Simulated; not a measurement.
# AgY, PBE: a self-consistent calculation at fixed positions

Program: an electronic-structure code (development build), plane waves with its own PAW datasets. The cell matches entry 1509565 of the Crystallography Open Database, at 0.975 times its volume per atom.

## Input

Lengths are in Å, energies in eV and positions fractional. Keys for the starting density, mixing and convergence are left out.

```yaml
crystal:
  lattice:
    - [3.588661, 0.0, 0.0]
    - [0.0, 3.588661, 0.0]
    - [0.0, 0.0, 3.588661]
  atoms:
    - { symbol: Ag, position: [0.0, 0.0, 0.0] }
    - { symbol: "Y", position: [0.5, 0.5, 0.5] }
kpoints:
  mp_grid: { grid: [5, 5, 5], shift: [0.5, 0.5, 0.5] }
magnetization:
  spin_polarized: false
scf:
  occupations: { method: fermi_dirac }
  lower_state_search: "off"
hamiltonian:
  pseudopotentials: { kind: paw }
  xc: pbe
basis:
  ecutwfc: 420
```

## Result

- Free energy: -11439.8772 eV per cell, -5719.9386 eV per atom (its zero depends on the PAW datasets)
- Energy extrapolated to zero smearing: -11439.8439 eV per cell
- Valence electrons: 30
- k-points at the start of the run: 10
- Spin: not polarised

Electrons near each atom are the smooth valence density's integral over a sphere (radii in Å: Ag 1.40, Y 1.40). The spheres may overlap, only waves up to 11 Å⁻¹ are summed, and the values aren't ionic charges.

| Atom | Electrons |
|---|---|
| Ag 1 | 18.16 |
| Y 2 | 8.87 |

Long-wave Fourier components of the smooth valence density, as its integral over the cell times exp(-iG·r), in electrons:

| h k l | d, Å | Re | Im |
|---|---|---|---|
| 0 0 1 | 3.589 | 7.91 | 0.00 |
| 0 1 0 | 3.589 | 7.91 | 0.00 |
| 1 0 0 | 3.589 | 7.91 | 0.00 |
| 0 1 1 | 2.538 | 15.2 | 0.00 |
| 0 1 -1 | 2.538 | 15.2 | 0.00 |
| 1 0 1 | 2.538 | 15.2 | 0.00 |
| 1 0 -1 | 2.538 | 15.2 | 0.00 |
| 1 1 0 | 2.538 | 15.2 | 0.00 |
| 1 -1 0 | 2.538 | 15.2 | 0.00 |
| 1 1 1 | 2.072 | 5.54 | 0.00 |
| 1 1 -1 | 2.072 | 5.54 | 0.00 |
| 1 -1 1 | 2.072 | 5.54 | 0.00 |
| 1 -1 -1 | 2.072 | 5.54 | 0.00 |
| 0 0 2 | 1.794 | 9.26 | 0.00 |

This state isn't known to be the ground state.
